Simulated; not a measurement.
# F6VHf, PBE: a self-consistent calculation at fixed positions

Program: an electronic-structure code (development build), plane waves with its own PAW datasets. The cell is strained, with displaced atoms. It was generated, and needn't be a real material.

## Input

Lengths are in Å, energies in eV and positions fractional. Keys for the starting density, mixing and convergence are left out.

```yaml
crystal:
  lattice:
    - [-0.029356, 4.158605, 4.110506]
    - [4.064359, 0.007898, 4.073252]
    - [4.085864, 4.142855, -0.013607]
  atoms:
    - { symbol: F, position: [0.236686, 0.244931, 0.757735] }
    - { symbol: F, position: [0.744953, 0.750043, 0.263636] }
    - { symbol: F, position: [0.746118, 0.255745, 0.235347] }
    - { symbol: F, position: [0.249631, 0.742022, 0.759631] }
    - { symbol: F, position: [0.237236, 0.758896, 0.2506] }
    - { symbol: F, position: [0.755801, 0.249694, 0.748832] }
    - { symbol: V, position: [0.523729, 0.504341, 0.495872] }
    - { symbol: Hf, position: [0.991759, 0.99473, 0.999673] }
kpoints:
  mp_grid: { grid: [4, 4, 4], shift: [0.5, 0.5, 0.5] }
magnetization:
  spin_polarized: false
scf:
  occupations: { method: cold, width: 0.121 }
  lower_state_search: "off"
hamiltonian:
  pseudopotentials: { kind: paw }
  xc: pbe
basis:
  ecutwfc: 420
```

## Result

- Free energy: -23491.6256 eV per cell, -2936.4532 eV per atom (its zero depends on the PAW datasets)
- Energy extrapolated to zero smearing: -23491.6108 eV per cell
- Valence electrons: 81
- k-points at the start of the run: 32
- Spin: not polarised

Electrons near each atom are the smooth valence density's integral over a sphere (radii in Å: F 0.96, V 1.40, Hf 1.40). The spheres may overlap, only waves up to 11 Å⁻¹ are summed, and the values aren't ionic charges.

| Atom | Electrons |
|---|---|
| F 1 | 6.73 |
| F 2 | 6.78 |
| F 3 | 6.74 |
| F 4 | 6.75 |
| F 5 | 6.72 |
| F 6 | 6.76 |
| V 7 | 12.24 |
| Hf 8 | 24.36 |

Long-wave Fourier components of the smooth valence density, as its integral over the cell times exp(-iG·r), in electrons:

| h k l | d, Å | Re | Im |
|---|---|---|---|
| 1 0 0 | 4.779 | 11.9 | 2.61 |
| 0 0 1 | 4.755 | 11.6 | -0.19 |
| 1 1 1 | 4.734 | 12.6 | 3.33 |
| 0 1 0 | 4.722 | 10.9 | 0.95 |
| 1 0 1 | 4.147 | 42.4 | -0.18 |
| 1 1 0 | 4.098 | 42.2 | -0.76 |
| 0 1 1 | 4.090 | 42.3 | -0.55 |
| 2 1 1 | 2.923 | 13.9 | -0.45 |
| 1 -1 0 | 2.914 | 14.3 | -0.83 |
| 1 0 -1 | 2.913 | 14.2 | -1.71 |
| 1 1 2 | 2.909 | 14.2 | -0.71 |
| 0 1 -1 | 2.907 | 14.2 | -0.59 |
| 1 2 1 | 2.877 | 14.0 | -0.46 |
| 2 0 1 | 2.503 | 6.79 | 3.55 |

This state isn't known to be the ground state.
